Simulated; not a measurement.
# ZnI2, PBE: a self-consistent calculation at fixed positions

Program: an electronic-structure code (development build), plane waves with its own PAW datasets. The cell matches entry 9009137 of the Crystallography Open Database, at 1.006 times its volume per atom.

## Input

Lengths are in Å, energies in eV and positions fractional. Keys for the starting density, mixing and convergence are left out.

```yaml
crystal:
  lattice:
    - [4.25882, 0.0, 0.0]
    - [-2.12941, 3.688249, 0.0]
    - [-2.12941, 1.229416, 7.181543]
  atoms:
    - { symbol: Zn, position: [0.0, 0.0, 0.0] }
    - { symbol: I, position: [0.25, 0.75, 0.75] }
    - { symbol: I, position: [0.75, 0.25, 0.25] }
kpoints:
  mp_grid: { grid: [5, 5, 3], shift: [0.0, 0.0, 0.0] }
magnetization:
  spin_polarized: false
scf:
  occupations: { method: fermi_dirac }
  lower_state_search: "off"
hamiltonian:
  pseudopotentials: { kind: paw }
  xc: pbe
basis:
  ecutwfc: 420
```

## Result

- Free energy: -18345.9994 eV per cell, -6115.3331 eV per atom (its zero depends on the PAW datasets)
- Energy extrapolated to zero smearing: -18345.9993 eV per cell
- Valence electrons: 46
- k-points at the start of the run: 24
- Spin: not polarised

Electrons near each atom are the smooth valence density's integral over a sphere (radii in Å: Zn 1.40, I 1.40). The spheres may overlap, only waves up to 11 Å⁻¹ are summed, and the values aren't ionic charges.

| Atom | Electrons |
|---|---|
| Zn 1 | 10.74 |
| I 2 | 15.03 |
| I 3 | 15.03 |

Long-wave Fourier components of the smooth valence density, as the integral over the cell of the density times exp(-iG·r), in electrons:

| h k l | d, Å | Re | Im |
|---|---|---|---|
| 0 0 1 | 7.181 | 11.0 | 0.00 |
| 1 -1 -1 | 3.635 | 9.12 | 0.00 |
| 0 1 0 | 3.635 | 9.12 | 0.00 |
| 1 0 0 | 3.635 | 9.12 | 0.00 |
| 0 0 2 | 3.591 | -14.1 | 0.00 |
| 1 -1 0 | 3.489 | -13.8 | 0.00 |
| 0 1 1 | 3.489 | -13.8 | 0.00 |
| 1 0 -1 | 3.489 | -13.8 | 0.00 |
| 0 1 -1 | 3.043 | 28.8 | 0.00 |
| 1 0 1 | 3.043 | 28.8 | 0.00 |
| 1 -1 -2 | 3.043 | 28.8 | 0.00 |
| 0 1 2 | 2.802 | 7.97 | 0.00 |
| 1 0 -2 | 2.802 | 7.97 | 0.00 |
| 1 -1 1 | 2.802 | 7.97 | 0.00 |

This state isn't known to be the ground state.
